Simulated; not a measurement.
# BiRbF6, r2SCAN: a self-consistent calculation at fixed positions

Program: an electronic-structure code (development build), plane waves with its own PAW datasets. The cell is a known structure type with other elements put in, at an estimated volume, with no exact symmetry. It was generated, and needn't be a real material.

## Input

Lengths are in Å, energies in eV and positions fractional. Keys for the starting density, mixing and convergence are left out.

```yaml
crystal:
  lattice:
    - [3.74322043, 2.23684409, 2.71018324]
    - [-3.82823374, 2.27283065, 2.80437569]
    - [-0.01134113, -4.16162327, 2.46261336]
  atoms:
    - { symbol: Bi, position: [0.991374, 0.005571, 0.99974] }
    - { symbol: Rb, position: [0.498793, 0.500644, 0.496933] }
    - { symbol: F, position: [0.718076, 0.780698, 0.099139] }
    - { symbol: F, position: [0.107171, 0.715276, 0.784663] }
    - { symbol: F, position: [0.784439, 0.100404, 0.716881] }
    - { symbol: F, position: [0.286054, 0.217444, 0.901337] }
    - { symbol: F, position: [0.895451, 0.286089, 0.21474] }
    - { symbol: F, position: [0.207715, 0.902893, 0.27484] }
kpoints:
  mp_grid: { grid: [4, 4, 4], shift: [0.0, 0.0, 0.0] }
magnetization:
  spin_polarized: false
scf:
  occupations: { method: fermi_dirac }
  lower_state_search: "off"
hamiltonian:
  pseudopotentials: { kind: paw }
  xc: r2scan
basis:
  ecutwfc: 500
```

## Result

- Free energy: -20547.0437 eV per cell, -2568.3805 eV per atom (its zero depends on the PAW datasets)
- Energy extrapolated to zero smearing: -20547.0437 eV per cell
- Valence electrons: 66
- k-points at the start of the run: 36
- Spin: not polarised

Electrons near each atom are the smooth valence density's integral over a sphere (radii in Å: Bi 1.40, Rb 1.40, F 0.96). The spheres may overlap, only waves up to 11 Å⁻¹ are summed, and the values aren't ionic charges.

| Atom | Electrons |
|---|---|
| Bi 1 | 14.65 |
| Rb 2 | 7.45 |
| F 3 | 6.80 |
| F 4 | 6.79 |
| F 5 | 6.89 |
| F 6 | 6.78 |
| F 7 | 6.84 |
| F 8 | 6.88 |

Long-wave Fourier components of the smooth valence density, as its integral over the cell times exp(-iG·r), in electrons:

| h k l | d, Å | Re | Im |
|---|---|---|---|
| 0 1 0 | 5.222 | 15.0 | -0.42 |
| 1 0 0 | 5.091 | 15.2 | 0.54 |
| 0 0 1 | 4.780 | 15.5 | -0.16 |
| 1 -1 0 | 3.785 | 11.9 | 0.53 |
| 0 1 -1 | 3.728 | 11.8 | -0.24 |
| 1 0 -1 | 3.703 | 11.2 | 0.54 |
| 1 1 0 | 3.520 | 16.1 | 0.34 |
| 0 1 1 | 3.354 | 15.1 | -0.08 |
| 1 0 1 | 3.301 | 15.2 | -0.11 |
| 1 1 -1 | 3.064 | 11.0 | 0.04 |
| 1 -1 -1 | 2.979 | 11.2 | 0.77 |
| 1 -1 1 | 2.955 | 9.84 | -0.22 |
| 1 1 1 | 2.650 | -21.1 | -0.10 |
| 0 2 0 | 2.611 | -5.15 | -0.59 |

This state isn't known to be the ground state.
